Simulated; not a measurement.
# F6Rb2Ca2, PBE: a self-consistent calculation at fixed positions

Program: an electronic-structure code (development build), plane waves with its own PAW datasets. The cell is disordered. It was generated, and needn't be a real material.

## Input

Lengths are in Å, energies in eV and positions fractional. Keys for the starting density, mixing and convergence are left out.

```yaml
crystal:
  lattice:
    - [6.651225, 0.4795, 1.013396]
    - [0.016267, 4.967313, 0.661553]
    - [0.298541, -0.174073, 5.48328]
  atoms:
    - { symbol: F, position: [0.008782, 0.037334, 0.449782] }
    - { symbol: F, position: [0.052827, 0.653033, 0.143321] }
    - { symbol: F, position: [0.994544, 0.690441, 0.861265] }
    - { symbol: F, position: [0.875481, 0.805206, 0.351063] }
    - { symbol: F, position: [0.636916, 0.821199, 0.506561] }
    - { symbol: F, position: [0.838219, 0.737592, 0.659502] }
    - { symbol: Rb, position: [0.649242, 0.307734, 0.60966] }
    - { symbol: Rb, position: [0.501768, 0.773102, 0.096151] }
    - { symbol: Ca, position: [0.152263, 0.438113, 0.515156] }
    - { symbol: Ca, position: [0.94826, 0.207736, 0.045722] }
kpoints:
  mp_grid: { grid: [3, 4, 4], shift: [0.5, 0.0, 0.0] }
magnetization:
  spin_polarized: false
scf:
  occupations: { method: fermi_dirac }
  lower_state_search: "off"
hamiltonian:
  pseudopotentials: { kind: paw }
  xc: pbe
basis:
  ecutwfc: 420
```

## Result

- Free energy: -15007.0374 eV per cell, -1500.7037 eV per atom (its zero depends on the PAW datasets)
- Energy extrapolated to zero smearing: -15006.9597 eV per cell
- Valence electrons: 80
- k-points at the start of the run: 26
- Spin: not polarised

Electrons near each atom are the smooth valence density's integral over a sphere (radii in Å: F 0.96, Rb 1.40, Ca 1.40). The spheres may overlap, only waves up to 11 Å⁻¹ are summed, and the values aren't ionic charges.

| Atom | Electrons |
|---|---|
| F 1 | 6.73 |
| F 2 | 6.75 |
| F 3 | 6.73 |
| F 4 | 6.84 |
| F 5 | 6.76 |
| F 6 | 6.77 |
| Rb 7 | 7.55 |
| Rb 8 | 7.49 |
| Ca 9 | 8.44 |
| Ca 10 | 8.40 |

Long-wave Fourier components of the smooth valence density, as the integral over the cell of the density times exp(-iG·r), in electrons:

| h k l | d, Å | Re | Im |
|---|---|---|---|
| 1 0 0 | 6.588 | 24.6 | 14.9 |
| 0 0 1 | 5.363 | -11.8 | -2.68 |
| 0 1 0 | 4.972 | -1.60 | 18.1 |
| 1 0 1 | 4.620 | -3.27 | -10.0 |
| 1 1 0 | 4.120 | -9.72 | 10.4 |
| 1 -1 0 | 3.832 | 6.32 | 5.24 |
| 1 0 -1 | 3.813 | 6.05 | -3.52 |
| 0 1 1 | 3.808 | -0.03 | -4.92 |
| 1 1 1 | 3.617 | 2.80 | -10.9 |
| 0 1 -1 | 3.503 | -5.86 | 5.47 |
| 2 0 0 | 3.294 | 18.6 | -5.53 |
| 1 -1 1 | 3.192 | -6.07 | -2.95 |
| 2 0 1 | 3.086 | 15.1 | 2.37 |
| 1 -1 -1 | 3.050 | -22.5 | -1.15 |

This state isn't known to be the ground state.
